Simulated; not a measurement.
# HfRb2F6, a composed functional: a self-consistent calculation at fixed positions

Program: an electronic-structure code (development build), plane waves with its own PAW datasets. The cell is a known structure type with other elements put in, at an estimated volume, with no exact symmetry. It was generated, and needn't be a real material.

## Input

Lengths are in Å, energies in eV and positions fractional. Keys for the starting density, mixing and convergence are left out.

```yaml
crystal:
  lattice:
    - [3.36649398, 5.65558172, -0.00840162]
    - [-3.22804223, 5.57564696, -0.09083987]
    - [0.06450515, -0.04483326, 5.05066803]
  atoms:
    - { symbol: Hf, position: [0.993976, 0.002661, 0.008511] }
    - { symbol: Rb, position: [0.332392, 0.332133, 0.692911] }
    - { symbol: Rb, position: [0.666595, 0.670763, 0.298547] }
    - { symbol: F, position: [0.161646, 0.673076, 0.194515] }
    - { symbol: F, position: [0.163979, 0.153869, 0.203428] }
    - { symbol: F, position: [0.678182, 0.14948, 0.193645] }
    - { symbol: F, position: [0.840105, 0.319853, 0.807479] }
    - { symbol: F, position: [0.319106, 0.841079, 0.805039] }
    - { symbol: F, position: [0.830329, 0.845729, 0.80024] }
kpoints:
  mp_grid: { grid: [3, 3, 4], shift: [0.0, 0.0, 0.0] }
magnetization:
  spin_polarized: false
scf:
  occupations: { method: cold, width: 0.0214 }
  lower_state_search: "off"
hamiltonian:
  pseudopotentials: { kind: paw }
  xc: { exchange: { rpw86: 0.78, b88: 0.22 }, correlation: lyp }
basis:
  ecutwfc: 420
```

## Result

- Free energy: -27274.8164 eV per cell, -3030.5352 eV per atom (its zero depends on the PAW datasets)
- Energy extrapolated to zero smearing: -27274.8164 eV per cell
- Valence electrons: 86
- k-points at the start of the run: 19
- Spin: not polarised

Electrons near each atom are the smooth valence density's integral over a sphere (radii in Å: Hf 1.40, Rb 1.40, F 0.96). The spheres may overlap, only waves up to 11 Å⁻¹ are summed, and the values aren't ionic charges.

| Atom | Electrons |
|---|---|
| Hf 1 | 24.08 |
| Rb 2 | 7.40 |
| Rb 3 | 7.40 |
| F 4 | 6.68 |
| F 5 | 6.70 |
| F 6 | 6.70 |
| F 7 | 6.69 |
| F 8 | 6.68 |
| F 9 | 6.69 |

Long-wave Fourier components of the smooth valence density, as its integral over the cell times exp(-iG·r), in electrons:

| h k l | d, Å | Re | Im |
|---|---|---|---|
| 1 0 0 | 5.747 | 23.5 | 0.83 |
| 0 1 0 | 5.624 | 24.8 | -0.17 |
| 1 1 0 | 5.614 | 23.1 | 0.77 |
| 0 0 1 | 5.049 | 30.4 | -1.29 |
| 1 0 1 | 3.818 | 22.9 | 0.15 |
| 0 1 -1 | 3.816 | 23.8 | 1.07 |
| 1 1 -1 | 3.788 | 23.4 | 0.94 |
| 1 0 -1 | 3.769 | 24.1 | 2.25 |
| 1 1 1 | 3.720 | 24.5 | -0.22 |
| 0 1 1 | 3.700 | 23.3 | -1.17 |
| 1 -1 0 | 3.296 | 16.0 | 1.86 |
| 2 1 0 | 3.290 | 15.9 | 0.21 |
| 1 2 0 | 3.220 | 15.7 | 0.04 |
| 2 0 0 | 2.873 | -4.21 | 0.99 |

This state isn't known to be the ground state.
